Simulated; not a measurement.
# Rh2LuSi2, a composed functional: a self-consistent calculation at fixed positions

Program: an electronic-structure code (development build), plane waves with its own PAW datasets. The cell matches entry 1537999 of the Crystallography Open Database, at 1.019 times its volume per atom.

## Input

Lengths are in Å, energies in eV and positions fractional. Keys for the starting density, mixing and convergence are left out.

```yaml
crystal:
  lattice:
    - [0.0, 4.025044, 0.0]
    - [4.025044, 0.0, 0.0]
    - [2.012522, 2.012522, -4.965898]
  atoms:
    - { symbol: Rh, position: [0.75, 0.25, 0.5], spin: 1.0 }
    - { symbol: Rh, position: [0.25, 0.75, 0.5], spin: 1.0 }
    - { symbol: Lu, position: [0.0, 0.0, 0.0], spin: 0.0 }
    - { symbol: Si, position: [0.362, 0.362, 0.276], spin: 0.0 }
    - { symbol: Si, position: [0.638, 0.638, 0.724], spin: 0.0 }
kpoints:
  mp_grid: { grid: [3, 3, 2], shift: [0, 0, 0] }
magnetization:
  spin_polarized: true
scf:
  occupations: { method: fermi_dirac }
hamiltonian:
  pseudopotentials: { kind: paw }
  xc: { preset: r2scan0, exx: 0.167 }
basis:
  ecutwfc: 500
```

## Result

The hybrid ran on the mesh above. Its free energy and density were then corrected to a 5×5×4 mesh, by adding the change that an r2SCAN run showed between the two meshes.

- Free energy: -28852.7426 eV per cell, -5770.5485 eV per atom (its zero depends on the PAW datasets)
- Valence electrons: 67
- k-points at the start of the run: 8
- Spin: collinear
- Total spin moment of the cell: about -0.1 μB

Electrons near each atom are the smooth valence density's integral over a sphere (radii in Å: Rh 1.40, Lu 1.40, Si 1.40). The spheres may overlap, only waves up to 11 Å⁻¹ are summed, and the values aren't ionic charges. The spin moments are the program's own, from other spheres that don't overlap.

| Atom | Electrons | Spin moment, μB |
|---|---|---|
| Rh 1 | 16.85 | -0.01 |
| Rh 2 | 16.85 | -0.01 |
| Lu 3 | 22.73 | -0.03 |
| Si 4 | 4.09 | 0.00 |
| Si 5 | 4.09 | 0.00 |

Long-wave Fourier components of the smooth valence density, as its integral over the cell times exp(-iG·r), in electrons:

| h k l | d, Å | Re | Im |
|---|---|---|---|
| 0 0 1 | 4.966 | -8.05 | 0.00 |
| 0 1 0 | 3.730 | 16.9 | 0.00 |
| 0 1 1 | 3.730 | 16.9 | 0.00 |
| 1 0 0 | 3.730 | 16.9 | 0.00 |
| 1 0 1 | 3.730 | 16.9 | 0.00 |
| 1 1 1 | 2.846 | -2.20 | 0.00 |
| 1 -1 0 | 2.846 | -2.20 | 0.00 |
| 0 1 2 | 2.557 | 16.5 | 0.00 |
| 0 1 -1 | 2.557 | 16.5 | 0.00 |
| 1 0 2 | 2.557 | 16.5 | 0.00 |
| 1 0 -1 | 2.557 | 16.5 | 0.00 |
| 0 0 2 | 2.483 | 31.8 | 0.00 |
| 1 1 0 | 2.469 | 32.6 | 0.00 |
| 1 1 2 | 2.469 | 32.6 | 0.00 |

This state isn't known to be the ground state.
